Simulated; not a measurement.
# Ir12Hf4B16, BLYP: a self-consistent calculation at fixed positions

Program: an electronic-structure code (development build), plane waves with its own PAW datasets. The cell is a slab in vacuum. It was generated, and needn't be a real material.

## Input

Lengths are in Å, energies in eV and positions fractional. Keys for the starting density, mixing and convergence are left out.

```yaml
crystal:
  lattice:
    - [3.440151, 0.0, 0.0]
    - [-0.00369, 7.452379, 0.0]
    - [0.0, 0.0, 29.60905184]
  atoms:
    - { symbol: Ir, position: [0.250351, 0.621584, 0.4796667] }
    - { symbol: Ir, position: [0.237328, 0.113316, 0.69941507] }
    - { symbol: Ir, position: [0.735793, 0.410242, 0.42622519] }
    - { symbol: Ir, position: [0.752132, 0.920322, 0.64338858] }
    - { symbol: Ir, position: [0.235568, 0.510929, 0.35620251] }
    - { symbol: Ir, position: [0.248129, 0.002604, 0.57248232] }
    - { symbol: Ir, position: [0.752835, 0.793463, 0.33822954] }
    - { symbol: Ir, position: [0.742572, 0.297062, 0.55638884] }
    - { symbol: Ir, position: [0.254302, 0.997703, 0.39433001] }
    - { symbol: Ir, position: [0.248613, 0.502507, 0.61190368] }
    - { symbol: Ir, position: [0.756876, 0.911388, 0.46480749] }
    - { symbol: Ir, position: [0.755659, 0.411203, 0.68280925] }
    - { symbol: Hf, position: [0.750706, 0.209771, 0.33623772] }
    - { symbol: Hf, position: [0.750234, 0.709793, 0.55522374] }
    - { symbol: Hf, position: [0.255772, 0.208084, 0.48132564] }
    - { symbol: Hf, position: [0.256611, 0.710164, 0.69907877] }
    - { symbol: B, position: [0.991044, 0.710542, 0.40911251] }
    - { symbol: B, position: [0.997008, 0.203668, 0.62974925] }
    - { symbol: B, position: [0.507287, 0.70559, 0.4104276] }
    - { symbol: B, position: [0.511279, 0.208088, 0.62881773] }
    - { symbol: B, position: [0.241378, 0.388037, 0.28707437] }
    - { symbol: B, position: [0.249307, 0.880298, 0.50395214] }
    - { symbol: B, position: [0.746866, 0.470092, 0.49515333] }
    - { symbol: B, position: [0.751212, 0.967166, 0.71292563] }
    - { symbol: B, position: [0.248213, 0.29055, 0.40051781] }
    - { symbol: B, position: [0.254817, 0.790736, 0.61724557] }
    - { symbol: B, position: [0.764689, 0.531141, 0.31330026] }
    - { symbol: B, position: [0.745366, 0.029861, 0.53209655] }
    - { symbol: B, position: [0.252914, 0.951493, 0.32381417] }
    - { symbol: B, position: [0.256229, 0.450632, 0.54119606] }
    - { symbol: B, position: [0.74544, 0.125715, 0.4190723] }
    - { symbol: B, position: [0.748801, 0.628678, 0.6374638] }
kpoints:
  mp_grid: { grid: [5, 3, 1], shift: [0.5, 0.5, 0.0] }
magnetization:
  spin_polarized: false
scf:
  occupations: { method: fermi_dirac, width: 0.1245 }
  lower_state_search: "off"
hamiltonian:
  pseudopotentials: { kind: paw }
  xc: blyp
efield:
  axis: 3
  dipole_correction: true
basis:
  ecutwfc: 420
```

## Result

- Free energy: -209011.9549 eV per cell, -6531.6236 eV per atom (its zero depends on the PAW datasets)
- Energy extrapolated to zero smearing: -209011.6635 eV per cell
- Valence electrons: 356
- k-points at the start of the run: 8
- Spin: not polarised

Electrons near each atom are the smooth valence density's integral over a sphere (radii in Å: Ir 1.40, Hf 1.40, B 1.15). The spheres may overlap, only waves up to 11 Å⁻¹ are summed, and the values aren't ionic charges.

| Atom | Electrons |
|---|---|
| Ir 1 | 16.67 |
| Ir 2 | 16.18 |
| Ir 3 | 16.73 |
| Ir 4 | 16.68 |
| Ir 5 | 16.56 |
| Ir 6 | 16.66 |
| Ir 7 | 16.32 |
| Ir 8 | 16.58 |
| Ir 9 | 16.64 |
| Ir 10 | 16.61 |
| Ir 11 | 16.71 |
| Ir 12 | 16.10 |
| Hf 13 | 24.07 |
| Hf 14 | 24.29 |
| Hf 15 | 24.30 |
| Hf 16 | 23.99 |
| B 17 | 3.32 |
| B 18 | 3.28 |
| B 19 | 3.31 |
| B 20 | 3.26 |
| B 21 | 2.42 |
| B 22 | 3.48 |
| B 23 | 3.40 |
| B 24 | 3.14 |
| B 25 | 3.49 |
| B 26 | 3.50 |
| B 27 | 3.06 |
| B 28 | 3.42 |
| B 29 | 2.98 |
| B 30 | 3.36 |
| B 31 | 3.51 |
| B 32 | 3.44 |

Long-wave Fourier components of the smooth valence density, as its integral over the cell times exp(-iG·r), in electrons:

| h k l | d, Å | Re | Im |
|---|---|---|---|
| 0 0 1 | 29.609 | -253 | 23.8 |
| 0 0 2 | 14.805 | 49.4 | -9.35 |
| 0 0 3 | 9.870 | 64.9 | -19.7 |
| 0 1 0 | 7.452 | 1.17 | 1.33 |
| 0 0 4 | 7.402 | -31.8 | 13.9 |
| 0 1 1 | 7.227 | -24.1 | 0.97 |
| 0 1 -1 | 7.227 | 21.8 | 1.48 |
| 0 1 2 | 6.657 | 25.7 | -1.52 |
| 0 1 -2 | 6.657 | -22.7 | -8.41 |
| 0 1 3 | 5.947 | -10.8 | -1.17 |
| 0 1 -3 | 5.947 | 6.45 | 9.81 |
| 0 0 5 | 5.922 | -42.8 | 22.9 |
| 0 1 4 | 5.252 | 0.62 | 1.53 |
| 0 1 -4 | 5.252 | 3.13 | -3.70 |

This state isn't known to be the ground state.
